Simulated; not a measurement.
# Te4Au2I2, PBE: a self-consistent calculation at fixed positions

Program: an electronic-structure code (development build), plane waves with its own PAW datasets. The cell matches entry 1510184 of the Crystallography Open Database, at 1.034 times its volume per atom.

## Input

Lengths are in Å, energies in eV and positions fractional. Keys for the starting density, mixing and convergence are left out.

```yaml
crystal:
  lattice:
    - [4.101667, 0.0, 0.0]
    - [0.0, 12.720628, 0.0]
    - [0.0, 0.0, 4.794379]
  atoms:
    - { symbol: Te, position: [0.5, 0.08158, 0.19745] }
    - { symbol: Te, position: [0.5, 0.41842, 0.19745] }
    - { symbol: Te, position: [0.5, 0.91842, 0.80255] }
    - { symbol: Te, position: [0.5, 0.58158, 0.80255] }
    - { symbol: Au, position: [0.0, 0.0, 0.5] }
    - { symbol: Au, position: [0.0, 0.5, 0.5] }
    - { symbol: I, position: [0.0, 0.25, 0.73103] }
    - { symbol: I, position: [0.0, 0.75, 0.26897] }
kpoints:
  mp_grid: { grid: [5, 2, 4], shift: [0.0, 0.5, 0.5] }
magnetization:
  spin_polarized: false
scf:
  occupations: { method: fermi_dirac }
  lower_state_search: "off"
hamiltonian:
  pseudopotentials: { kind: paw }
  xc: pbe
basis:
  ecutwfc: 420
```

## Result

- Free energy: -69245.1215 eV per cell, -8655.6402 eV per atom (its zero depends on the PAW datasets)
- Energy extrapolated to zero smearing: -69245.0953 eV per cell
- Valence electrons: 136
- k-points at the start of the run: 6
- Spin: not polarised

Electrons near each atom are the smooth valence density's integral over a sphere (radii in Å: Te 1.40, Au 1.40, I 1.40). The spheres may overlap, only waves up to 11 Å⁻¹ are summed, and the values aren't ionic charges.

| Atom | Electrons |
|---|---|
| Te 1 | 14.01 |
| Te 2 | 14.01 |
| Te 3 | 14.01 |
| Te 4 | 14.01 |
| Au 5 | 17.89 |
| Au 6 | 17.89 |
| I 7 | 15.04 |
| I 8 | 15.04 |

Long-wave Fourier components of the smooth valence density, as its integral over the cell times exp(-iG·r), in electrons:

| h k l | d, Å | Re | Im |
|---|---|---|---|
| 0 2 0 | 6.360 | 32.5 | 0.00 |
| 0 0 1 | 4.794 | -17.9 | 0.00 |
| 0 1 1 | 4.486 | 3.74 | 0.00 |
| 0 1 -1 | 4.486 | -3.74 | 0.00 |
| 1 0 0 | 4.102 | 7.80 | 0.00 |
| 0 2 1 | 3.829 | -17.5 | 0.00 |
| 0 2 -1 | 3.829 | -17.5 | 0.00 |
| 1 2 0 | 3.447 | -18.1 | 0.00 |
| 1 -2 0 | 3.447 | -18.1 | 0.00 |
| 0 4 0 | 3.180 | 27.9 | 0.00 |
| 0 3 1 | 3.176 | -58.1 | 0.00 |
| 0 3 -1 | 3.176 | 58.1 | 0.00 |
| 1 0 1 | 3.117 | -39.2 | 0.00 |
| 1 0 -1 | 3.117 | -39.2 | 0.00 |

This state isn't known to be the ground state.
